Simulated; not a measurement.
# Se6Al4, PBE: a self-consistent calculation at fixed positions

Program: an electronic-structure code (development build), plane waves with its own PAW datasets. The cell is a slab in vacuum. It was generated, and needn't be a real material.

## Input

Lengths are in Å, energies in eV and positions fractional. Keys for the starting density, mixing and convergence are left out.

```yaml
crystal:
  lattice:
    - [6.625988, 0.0, 0.0]
    - [-2.988166, 5.779113, 0.0]
    - [0.0, 0.0, 16.107937]
  atoms:
    - { symbol: Se, position: [0.874989, 0.236096, 0.127131] }
    - { symbol: Se, position: [0.875602, 0.579415, 0.30951] }
    - { symbol: Se, position: [0.188287, 0.889639, 0.119366] }
    - { symbol: Se, position: [0.196304, 0.236554, 0.305402] }
    - { symbol: Se, position: [0.546935, 0.585195, 0.120441] }
    - { symbol: Se, position: [0.554877, 0.92219, 0.304599] }
    - { symbol: Al, position: [0.528875, 0.907351, 0.069973] }
    - { symbol: Al, position: [0.858023, 0.237777, 0.258915] }
    - { symbol: Al, position: [0.203339, 0.243822, 0.073492] }
    - { symbol: Al, position: [0.532895, 0.583871, 0.259695] }
kpoints:
  mp_grid: { grid: [3, 3, 1], shift: [0.0, 0.5, 0.0] }
magnetization:
  spin_polarized: false
scf:
  occupations: { method: fermi_dirac }
  lower_state_search: "off"
hamiltonian:
  pseudopotentials: { kind: paw }
  xc: pbe
basis:
  ecutwfc: 420
```

## Result

- Free energy: -34967.4169 eV per cell, -3496.7417 eV per atom (its zero depends on the PAW datasets)
- Energy extrapolated to zero smearing: -34967.3360 eV per cell
- Valence electrons: 108
- k-points at the start of the run: 5
- Spin: not polarised

Electrons near each atom are the smooth valence density's integral over a sphere (radii in Å: Se 1.40, Al 1.40). The spheres may overlap, only waves up to 11 Å⁻¹ are summed, and the values aren't ionic charges.

| Atom | Electrons |
|---|---|
| Se 1 | 15.34 |
| Se 2 | 15.06 |
| Se 3 | 15.01 |
| Se 4 | 15.02 |
| Se 5 | 15.28 |
| Se 6 | 15.20 |
| Al 7 | 2.14 |
| Al 8 | 2.81 |
| Al 9 | 2.10 |
| Al 10 | 2.49 |

Long-wave Fourier components of the smooth valence density, as its integral over the cell times exp(-iG·r), in electrons:

| h k l | d, Å | Re | Im |
|---|---|---|---|
| 0 0 1 | 16.108 | 22.0 | -85.3 |
| 0 0 2 | 8.054 | -34.6 | -18.7 |
| 1 0 0 | 5.886 | 1.43 | 2.86 |
| 0 1 0 | 5.779 | 1.37 | -0.14 |
| 1 -1 0 | 5.607 | 1.26 | 4.42 |
| 1 0 1 | 5.528 | 2.69 | -3.21 |
| 1 0 -1 | 5.528 | -4.10 | 0.02 |
| 0 1 1 | 5.440 | 0.41 | 0.98 |
| 0 1 -1 | 5.440 | 2.19 | 2.17 |
| 0 0 3 | 5.369 | 9.93 | -10.7 |
| 1 -1 1 | 5.296 | 4.57 | 0.80 |
| 1 -1 -1 | 5.296 | -2.98 | 2.20 |
| 1 0 2 | 4.752 | -2.61 | -3.42 |
| 1 0 -2 | 4.752 | -0.05 | -4.01 |

This state isn't known to be the ground state.
